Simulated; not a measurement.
# ErO4Bi2Cl, r2SCAN: a self-consistent calculation at fixed positions

Program: an electronic-structure code (development build), plane waves with its own PAW datasets. The cell is a slab in vacuum. It was generated, and needn't be a real material.

## Input

Lengths are in Å, energies in eV and positions fractional. Keys for the starting density, mixing and convergence are left out.

```yaml
crystal:
  lattice:
    - [8.961708, 0.0, 0.0]
    - [0.157724, 3.776643, 0.0]
    - [0.0, 0.0, 19.46355122]
  atoms:
    - { symbol: Er, position: [0.017697, 0.985818, 0.44789607] }
    - { symbol: O, position: [0.857995, 0.45499, 0.4523759] }
    - { symbol: O, position: [0.825229, 0.885756, 0.54930619] }
    - { symbol: O, position: [0.19195, 0.587161, 0.43671373] }
    - { symbol: O, position: [0.155567, 0.976122, 0.55587557] }
    - { symbol: Bi, position: [0.689988, 0.452556, 0.56183317] }
    - { symbol: Bi, position: [0.260158, 0.466842, 0.56328627] }
    - { symbol: Cl, position: [0.494209, 0.88935, 0.45692861] }
kpoints:
  mp_grid: { grid: [2, 5, 1], shift: [0.5, 0.5, 0.0] }
magnetization:
  spin_polarized: true
scf:
  occupations: { method: fermi_dirac }
hamiltonian:
  pseudopotentials: { kind: paw }
  xc: r2scan
efield:
  axis: 3
  dipole_correction: true
basis:
  ecutwfc: 500
```

## Result

- Free energy: -40278.4263 eV per cell, -5034.8033 eV per atom (its zero depends on the PAW datasets)
- Energy extrapolated to zero smearing: -40278.4136 eV per cell
- Valence electrons: 83
- k-points at the start of the run: 5
- Spin: collinear
- Total spin moment of the cell: about 3.0 μB

Electrons near each atom are the smooth valence density's integral over a sphere (radii in Å: Er 1.40, O 0.95, Bi 1.40, Cl 1.28). The spheres may overlap, only waves up to 11 Å⁻¹ are summed, and the values aren't ionic charges. The spin moments are the program's own, from other spheres that don't overlap.

| Atom | Electrons | Spin moment, μB |
|---|---|---|
| Er 1 | 19.78 | 2.89 |
| O 2 | 5.53 | 0.02 |
| O 3 | 5.57 | 0.00 |
| O 4 | 5.52 | 0.03 |
| O 5 | 5.70 | 0.00 |
| Bi 6 | 12.59 | 0.00 |
| Bi 7 | 12.68 | 0.00 |
| Cl 8 | 6.07 | 0.00 |

Long-wave Fourier components of the smooth valence density, as its integral over the cell times exp(-iG·r), in electrons:

| h k l | d, Å | Re | Im |
|---|---|---|---|
| 0 0 1 | 19.464 | -76.9 | 2.09 |
| 0 0 2 | 9.732 | 60.2 | -3.02 |
| 1 0 0 | 8.954 | 19.7 | -3.91 |
| 1 0 1 | 8.134 | -19.6 | -3.33 |
| 1 0 -1 | 8.134 | -17.5 | 10.0 |
| 1 0 2 | 6.589 | 17.2 | 10.3 |
| 1 0 -2 | 6.589 | 13.4 | -14.0 |
| 0 0 3 | 6.488 | -36.8 | 2.22 |
| 1 0 3 | 5.254 | -12.9 | -15.7 |
| 1 0 -3 | 5.254 | -8.00 | 15.4 |
| 0 0 4 | 4.866 | 11.8 | 0.06 |
| 2 0 0 | 4.477 | -6.58 | -8.24 |
| 2 0 1 | 4.363 | 7.11 | -5.90 |
| 2 0 -1 | 4.363 | 3.88 | 20.7 |

This state isn't known to be the ground state. An open f shell has many self-consistent states, and a run often ends in a higher one.
